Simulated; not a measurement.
# Sr2Pt6Hg4, PBE: a self-consistent calculation at fixed positions

Program: an electronic-structure code (development build), plane waves with its own PAW datasets. The cell is a crystal's, with a point defect. It was generated, and needn't be a real material.

## Input

Lengths are in Å, energies in eV and positions fractional. Keys for the starting density, mixing and convergence are left out.

```yaml
crystal:
  lattice:
    - [6.070819, 0.041022, 0.007991]
    - [-2.994389, 5.211364, 4.171947]
    - [3.005378, -5.229606, 4.202913]
  atoms:
    - { symbol: Sr, position: [0.99583, 0.989146, 0.035551] }
    - { symbol: Sr, position: [0.962923, 0.481565, 0.482072] }
    - { symbol: Pt, position: [0.501265, 0.231116, 0.229152] }
    - { symbol: Pt, position: [0.49735, 0.749415, 0.718373] }
    - { symbol: Pt, position: [0.512118, 0.530866, 0.992359] }
    - { symbol: Hg, position: [0.506683, 0.002883, 0.494758] }
    - { symbol: Pt, position: [0.033459, 0.506738, 0.958157] }
    - { symbol: Pt, position: [0.051727, 0.01291, 0.486514] }
    - { symbol: Hg, position: [0.728896, 0.671529, 0.304386] }
    - { symbol: Pt, position: [0.627372, 0.162721, 0.873657] }
    - { symbol: Hg, position: [0.364159, 0.834502, 0.160527] }
    - { symbol: Hg, position: [0.334348, 0.346636, 0.652176] }
kpoints:
  mp_grid: { grid: [4, 3, 3], shift: [0.0, 0.0, 0.5] }
magnetization:
  spin_polarized: false
scf:
  occupations: { method: fermi_dirac }
  lower_state_search: "off"
hamiltonian:
  pseudopotentials: { kind: paw }
  xc: pbe
basis:
  ecutwfc: 420
```

## Result

- Free energy: -137481.9892 eV per cell, -11456.8324 eV per atom (its zero depends on the PAW datasets)
- Energy extrapolated to zero smearing: -137481.9006 eV per cell
- Valence electrons: 208
- k-points at the start of the run: 19
- Spin: not polarised

Electrons near each atom are the smooth valence density's integral over a sphere (radii in Å: Sr 1.40, Pt 1.40, Hg 1.40). The spheres may overlap, only waves up to 11 Å⁻¹ are summed, and the values aren't ionic charges.

| Atom | Electrons |
|---|---|
| Sr 1 | 7.99 |
| Sr 2 | 7.96 |
| Pt 3 | 17.12 |
| Pt 4 | 16.89 |
| Pt 5 | 16.94 |
| Hg 6 | 18.71 |
| Pt 7 | 16.94 |
| Pt 8 | 16.95 |
| Hg 9 | 18.77 |
| Pt 10 | 17.04 |
| Hg 11 | 18.95 |
| Hg 12 | 18.91 |

Long-wave Fourier components of the smooth valence density, as its integral over the cell times exp(-iG·r), in electrons:

| h k l | d, Å | Re | Im |
|---|---|---|---|
| 0 0 1 | 6.557 | 1.00 | -5.75 |
| 0 1 0 | 6.529 | 2.71 | 4.69 |
| 1 0 0 | 5.284 | -51.2 | -4.06 |
| 0 1 -1 | 5.241 | -45.3 | 14.2 |
| 1 -1 1 | 5.222 | -49.9 | 3.03 |
| 1 0 1 | 4.921 | 5.27 | 1.64 |
| 1 -1 0 | 4.909 | -2.73 | -4.75 |
| 0 1 1 | 4.187 | -11.2 | -7.19 |
| 1 0 -1 | 3.607 | -12.4 | 5.76 |
| 1 1 0 | 3.603 | -13.4 | -2.53 |
| 1 -1 2 | 3.572 | 2.49 | -8.89 |
| 1 -2 1 | 3.559 | 3.42 | -4.45 |
| 1 1 1 | 3.282 | 9.37 | 8.58 |
| 1 -1 -1 | 3.282 | 10.6 | 3.03 |

This state isn't known to be the ground state.
